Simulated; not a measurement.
# S2Sn2Ni3, a composed functional: a self-consistent calculation at fixed positions

Program: an electronic-structure code (development build), plane waves with its own PAW datasets. The cell is a crystal's, with a point defect. It was generated, and needn't be a real material.

## Input

Lengths are in Å, energies in eV and positions fractional. Keys for the starting density, mixing and convergence are left out.

```yaml
crystal:
  lattice:
    - [2.60347, 1.478625, 4.216268]
    - [-2.728787, 1.521032, 4.278895]
    - [-0.025933, -3.074831, 4.274539]
  atoms:
    - { symbol: S, position: [0.508827, 0.48074, 0.498784] }
    - { symbol: Sn, position: [0.21364, 0.20268, 0.232895] }
    - { symbol: S, position: [0.796652, 0.783743, 0.765586] }
    - { symbol: Ni, position: [0.47523, 0.496717, 0.002111] }
    - { symbol: Ni, position: [0.981845, 0.520154, 0.522643] }
    - { symbol: Ni, position: [0.489289, 0.000784, 0.512204] }
    - { symbol: Sn, position: [0.025225, 0.999763, 0.98709] }
kpoints:
  mp_grid: { grid: [4, 4, 4], shift: [0.5, 0.5, 0.0] }
magnetization:
  spin_polarized: false
scf:
  occupations: { method: fermi_dirac, width: 0.1462 }
  lower_state_search: "off"
hamiltonian:
  pseudopotentials: { kind: paw }
  xc: { exchange: { rpbe: 0.46, rpw86: 0.54 }, correlation: lda }
basis:
  ecutwfc: 420
```

## Result

- Free energy: -31735.6873 eV per cell, -4533.6696 eV per atom (its zero depends on the PAW datasets)
- Energy extrapolated to zero smearing: -31735.5243 eV per cell
- Valence electrons: 94
- k-points at the start of the run: 32
- Spin: not polarised

Electrons near each atom are the smooth valence density's integral over a sphere (radii in Å: S 1.32, Sn 1.40, Ni 1.38). The spheres may overlap, only waves up to 11 Å⁻¹ are summed, and the values aren't ionic charges.

| Atom | Electrons |
|---|---|
| S 1 | 5.29 |
| Sn 2 | 13.10 |
| S 3 | 5.93 |
| Ni 4 | 18.26 |
| Ni 5 | 18.37 |
| Ni 6 | 18.40 |
| Sn 7 | 12.49 |

Long-wave Fourier components of the smooth valence density, as its integral over the cell times exp(-iG·r), in electrons:

| h k l | d, Å | Re | Im |
|---|---|---|---|
| 0 1 0 | 4.380 | -5.11 | -4.97 |
| 0 0 1 | 4.322 | -7.49 | -2.37 |
| 1 0 0 | 4.270 | -5.68 | -9.42 |
| 1 1 1 | 4.255 | 44.1 | 3.88 |
| 0 1 1 | 3.765 | -14.6 | -4.34 |
| 1 0 1 | 3.727 | -14.0 | -4.55 |
| 1 1 0 | 3.697 | -13.5 | -2.47 |
| 0 1 -1 | 2.666 | 5.80 | -0.38 |
| 1 -1 0 | 2.665 | 6.16 | -4.52 |
| 1 2 1 | 2.647 | 3.05 | 5.00 |
| 1 1 2 | 2.632 | 3.95 | 10.5 |
| 1 0 -1 | 2.629 | 5.94 | -4.96 |
| 2 1 1 | 2.586 | 2.84 | -3.14 |
| 0 2 1 | 2.283 | -10.7 | 9.48 |

This state isn't known to be the ground state.
